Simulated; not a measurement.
# TeCa, HSE06: a self-consistent calculation at fixed positions

Program: an electronic-structure code (development build), plane waves with its own PAW datasets. The system is an isolated atom, molecule or cluster in a periodic box.

## Input

Lengths are in Å, energies in eV and positions fractional. Keys for the starting density, mixing and convergence are left out.

```yaml
crystal:
  lattice:
    - [10.237947, 0.0, 0.0]
    - [0.0, 10.520293, 0.0]
    - [0.0, 0.0, 9.813805]
  atoms:
    - { symbol: Te, position: [0.424296916, 0.584495516, 0.43358312], spin: 2.0 }
    - { symbol: Ca, position: [0.575703084, 0.415504484, 0.56641688] }
kpoints:
  mp_grid: { grid: [1, 1, 1], shift: [0, 0, 0] }
magnetization:
  spin_polarized: true
scf:
  occupations: { method: fermi_dirac }
hamiltonian:
  pseudopotentials: { kind: paw }
  xc: hse06
basis:
  ecutwfc: 420
```

## Result

- Free energy: -8800.9026 eV per cell, -4400.4513 eV per atom (its zero depends on the PAW datasets)
- Energy extrapolated to zero smearing: -8800.9016 eV per cell
- Valence electrons: 26
- k-points at the start of the run: 1
- Spin: collinear, with every site's spin moment under 0.01 μB

Electrons near each atom are the smooth valence density's integral over a sphere (radii in Å: Te 1.40, Ca 1.40). The spheres may overlap, only waves up to 11 Å⁻¹ are summed, and the values aren't ionic charges.

| Atom | Electrons |
|---|---|
| Te 1 | 14.09 |
| Ca 2 | 8.41 |

Long-wave Fourier components of the smooth valence density, as its integral over the cell times exp(-iG·r), in electrons:

| h k l | d, Å | Re | Im |
|---|---|---|---|
| 0 1 0 | 10.520 | -21.3 | 3.64 |
| 1 0 0 | 10.238 | -21.8 | -3.27 |
| 0 0 1 | 9.814 | -22.3 | -2.87 |
| 1 1 0 | 7.337 | 23.1 | -0.36 |
| 1 -1 0 | 7.337 | 12.7 | 5.67 |
| 0 1 1 | 7.176 | 22.9 | -0.73 |
| 0 1 -1 | 7.176 | 13.7 | -5.40 |
| 1 0 1 | 7.085 | 14.7 | 5.14 |
| 1 0 -1 | 7.085 | 22.9 | 0.37 |
| 1 1 1 | 5.876 | -20.4 | -2.13 |
| 1 1 -1 | 5.876 | -19.5 | 2.73 |
| 1 -1 1 | 5.876 | -3.73 | -6.22 |
| 1 -1 -1 | 5.876 | -18.2 | -3.34 |
| 0 2 0 | 5.260 | 10.5 | -5.04 |

This state isn't known to be the ground state.
